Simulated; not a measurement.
# MnGa6Gd2, PBE: a self-consistent calculation at fixed positions

Program: an electronic-structure code (development build), plane waves with its own PAW datasets. The cell is strained, with displaced atoms. It was generated, and needn't be a real material.

## Input

Lengths are in Å, energies in eV and positions fractional. Keys for the starting density, mixing and convergence are left out.

```yaml
crystal:
  lattice:
    - [-0.017722, 4.245766, 4.317492]
    - [4.406553, -0.064779, 4.364549]
    - [4.369365, 4.255634, -0.027591]
  atoms:
    - { symbol: Mn, position: [0.465457, 0.484765, 0.55173] }
    - { symbol: Ga, position: [0.824803, 0.246428, 0.201036] }
    - { symbol: Ga, position: [0.229061, 0.757412, 0.228285] }
    - { symbol: Ga, position: [0.199944, 0.747548, 0.779254] }
    - { symbol: Ga, position: [0.780363, 0.181181, 0.816828] }
    - { symbol: Ga, position: [0.217517, 0.247432, 0.767171] }
    - { symbol: Ga, position: [0.745781, 0.754213, 0.215542] }
    - { symbol: Gd, position: [0.27884, 0.250451, 0.21692] }
    - { symbol: Gd, position: [0.759296, 0.796485, 0.726663] }
kpoints:
  mp_grid: { grid: [4, 4, 4], shift: [0.0, 0.0, 0.0] }
magnetization:
  spin_polarized: false
scf:
  occupations: { method: fermi_dirac }
  lower_state_search: "off"
hamiltonian:
  pseudopotentials: { kind: paw }
  xc: pbe
basis:
  ecutwfc: 420
```

## Result

- Free energy: -45249.8998 eV per cell, -5027.7666 eV per atom (its zero depends on the PAW datasets)
- Energy extrapolated to zero smearing: -45249.0595 eV per cell
- Valence electrons: 129
- k-points at the start of the run: 36
- Spin: not polarised

Electrons near each atom are the smooth valence density's integral over a sphere (radii in Å: Mn 1.40, Ga 1.40, Gd 1.40). The spheres may overlap, only waves up to 11 Å⁻¹ are summed, and the values aren't ionic charges.

| Atom | Electrons |
|---|---|
| Mn 1 | 15.08 |
| Ga 2 | 12.15 |
| Ga 3 | 12.07 |
| Ga 4 | 12.39 |
| Ga 5 | 12.25 |
| Ga 6 | 12.42 |
| Ga 7 | 12.18 |
| Gd 8 | 15.98 |
| Gd 9 | 16.01 |

Long-wave Fourier components of the smooth valence density, as its integral over the cell times exp(-iG·r), in electrons:

| h k l | d, Å | Re | Im |
|---|---|---|---|
| 0 1 0 | 5.074 | -3.13 | -0.87 |
| 0 0 1 | 5.017 | 3.64 | 4.03 |
| 1 0 0 | 5.000 | -0.42 | -3.15 |
| 1 1 1 | 4.973 | -16.3 | 0.37 |
| 0 1 1 | 4.396 | 7.42 | -3.24 |
| 1 1 0 | 4.354 | 5.64 | 11.1 |
| 1 0 1 | 4.282 | 8.62 | 3.64 |
| 1 2 1 | 3.100 | 12.3 | -3.45 |
| 1 0 -1 | 3.087 | 15.3 | 2.29 |
| 1 -1 0 | 3.087 | 16.4 | 9.55 |
| 0 1 -1 | 3.080 | 14.6 | -7.43 |
| 1 1 2 | 3.049 | 14.0 | 2.96 |
| 2 1 1 | 3.027 | 11.9 | -8.35 |
| 0 2 1 | 2.659 | -18.3 | 2.32 |

This state isn't known to be the ground state.
